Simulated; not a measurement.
# O4Br2Ni2Bi2, PBE with on-site exact exchange: a self-consistent calculation at fixed positions

Program: an electronic-structure code (development build), plane waves with its own PAW datasets. The cell is a known structure type with other elements put in, at an estimated volume. It was generated, and needn't be a real material.

## Input

Lengths are in Å, energies in eV and positions fractional. Keys for the starting density, mixing and convergence are left out.

```yaml
crystal:
  lattice:
    - [7.33925164, 0.0, 0.0]
    - [0.0, 4.00409884, 0.0]
    - [-1.17139024, 0.0, 5.74266119]
  symmetry: { detect: false, time_reversal: true }
  atoms:
    - { symbol: O, position: [0.864, 0.25, 0.513] }
    - { symbol: O, position: [0.136, 0.75, 0.487] }
    - { symbol: O, position: [0.4, 0.25, 0.555] }
    - { symbol: O, position: [0.6, 0.75, 0.445] }
    - { symbol: Br, position: [0.8182, 0.75, 0.036] }
    - { symbol: Br, position: [0.1818, 0.25, 0.964] }
    - { symbol: Ni, position: [0.9092, 0.75, 0.6637], spin: 2.0 }
    - { symbol: Ni, position: [0.0908, 0.25, 0.3363], spin: 2.0 }
    - { symbol: Bi, position: [0.5954, 0.25, 0.3101] }
    - { symbol: Bi, position: [0.4046, 0.75, 0.6899] }
kpoints:
  mp_grid: { grid: [3, 5, 3], shift: [0.0, 0.5, 0.5] }
magnetization:
  spin_polarized: true
scf:
  occupations: { method: fermi_dirac }
  lower_state_search: standard
hamiltonian:
  pseudopotentials: { kind: paw }
  xc: pbe
  hubbard:
    projectors: all-electron-ortho-atomic
    sites: [{ species: Ni, l: d, exx: { coeff: 0.11 } }]
basis:
  ecutwfc: 420
```

## Result

- Free energy: -44296.0927 eV per cell, -4429.6093 eV per atom (its zero depends on the PAW datasets)
- Energy extrapolated to zero smearing: -44296.0919 eV per cell
- Valence electrons: 104
- k-points at the start of the run: 23
- Spin: collinear
- Total spin moment of the cell: about 0.0 μB

Electrons near each atom are the smooth valence density's integral over a sphere (radii in Å: O 0.95, Br 1.40, Ni 1.38, Bi 1.40). The spheres may overlap, only waves up to 11 Å⁻¹ are summed, and the values aren't ionic charges. The spin moments are the program's own, from other spheres that don't overlap.

| Atom | Electrons | Spin moment, μB |
|---|---|---|
| O 1 | 5.66 | 0.04 |
| O 2 | 5.66 | -0.04 |
| O 3 | 5.74 | -0.04 |
| O 4 | 5.74 | 0.04 |
| Br 5 | 6.17 | 0.01 |
| Br 6 | 6.17 | -0.01 |
| Ni 7 | 17.10 | 1.64 |
| Ni 8 | 17.10 | -1.64 |
| Bi 9 | 12.96 | 0.00 |
| Bi 10 | 12.96 | 0.00 |

Long-wave Fourier components of the smooth valence density, as its integral over the cell times exp(-iG·r), in electrons:

| h k l | d, Å | Re | Im |
|---|---|---|---|
| 1 0 0 | 7.191 | 10.2 | 0.00 |
| 0 0 1 | 5.743 | -36.6 | 0.00 |
| 1 0 -1 | 5.001 | -2.42 | 0.00 |
| 1 0 1 | 4.105 | -2.46 | 0.00 |
| 2 0 0 | 3.596 | 15.5 | 0.00 |
| 1 1 0 | 3.498 | -10.3 | 0.00 |
| 1 -1 0 | 3.498 | 10.3 | 0.00 |
| 2 0 -1 | 3.365 | 25.6 | 0.00 |
| 0 1 1 | 3.284 | -34.4 | 0.00 |
| 0 1 -1 | 3.284 | 34.4 | 0.00 |
| 1 1 -1 | 3.126 | 5.45 | 0.00 |
| 1 -1 -1 | 3.126 | -5.45 | 0.00 |
| 1 0 -2 | 2.872 | -5.74 | 0.00 |
| 0 0 2 | 2.871 | -3.19 | 0.00 |

This state isn't known to be the ground state.
